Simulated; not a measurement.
# Hg2P4H4, PBE: a self-consistent calculation at fixed positions

Program: an electronic-structure code (development build), plane waves with its own PAW datasets. The cell is a known structure type with other elements put in, at an estimated volume. It was generated, and needn't be a real material.

## Input

Lengths are in Å, energies in eV and positions fractional. Keys for the starting density, mixing and convergence are left out.

```yaml
crystal:
  lattice:
    - [3.577719, 0.0, 0.0]
    - [1.78886, -6.429843, 0.0]
    - [0.0, 0.0, -6.381162]
  atoms:
    - { symbol: Hg, position: [0.182, 0.636, 0.75] }
    - { symbol: Hg, position: [0.818, 0.364, 0.25] }
    - { symbol: P, position: [0.5583, 0.8834, 0.7466] }
    - { symbol: P, position: [0.4417, 0.1166, 0.2466] }
    - { symbol: P, position: [0.7994, 0.4012, 0.8033] }
    - { symbol: P, position: [0.2006, 0.5988, 0.3033] }
    - { symbol: H, position: [0.5058, 0.9884, 0.5882] }
    - { symbol: H, position: [0.4942, 0.0116, 0.0882] }
    - { symbol: H, position: [0.9001, 0.1998, 0.8086] }
    - { symbol: H, position: [0.0999, 0.8002, 0.3086] }
kpoints:
  mp_grid: { grid: [5, 3, 3], shift: [0.0, 0.5, 0.0] }
magnetization:
  spin_polarized: false
scf:
  occupations: { method: fermi_dirac }
  lower_state_search: "off"
hamiltonian:
  pseudopotentials: { kind: paw }
  xc: pbe
basis:
  ecutwfc: 420
```

## Result

- Free energy: -30705.2265 eV per cell, -3070.5226 eV per atom (its zero depends on the PAW datasets)
- Energy extrapolated to zero smearing: -30705.1538 eV per cell
- Valence electrons: 64
- k-points at the start of the run: 16
- Spin: not polarised

Electrons near each atom are the smooth valence density's integral over a sphere (radii in Å: Hg 1.40, P 1.39, H 0.66). The spheres may overlap, only waves up to 11 Å⁻¹ are summed, and the values aren't ionic charges.

| Atom | Electrons |
|---|---|
| Hg 1 | 19.00 |
| Hg 2 | 19.00 |
| P 3 | 5.01 |
| P 4 | 5.01 |
| P 5 | 4.99 |
| P 6 | 4.99 |
| H 7 | 0.91 |
| H 8 | 0.91 |
| H 9 | 0.82 |
| H 10 | 0.82 |

Long-wave Fourier components of the smooth valence density, as its integral over the cell times exp(-iG·r), in electrons:

| h k l | d, Å | Re | Im |
|---|---|---|---|
| 0 1 0 | 6.430 | -21.6 | 0.00 |
| 0 1 1 | 4.529 | -23.5 | -1.97 |
| 0 1 -1 | 4.529 | 23.5 | -1.97 |
| 1 0 0 | 3.447 | 8.18 | 0.00 |
| 1 1 0 | 3.447 | 8.18 | 0.00 |
| 0 2 0 | 3.215 | -1.50 | 0.00 |
| 0 0 2 | 3.191 | -33.4 | 2.04 |
| 1 0 1 | 3.033 | 17.5 | 1.37 |
| 1 0 -1 | 3.033 | -17.5 | 1.37 |
| 1 1 1 | 3.033 | -17.5 | -1.36 |
| 1 1 -1 | 3.033 | 17.5 | -1.36 |
| 0 2 1 | 2.871 | 18.2 | 0.55 |
| 0 2 -1 | 2.871 | -18.2 | 0.55 |
| 0 1 2 | 2.858 | 15.6 | -2.48 |

This state isn't known to be the ground state.
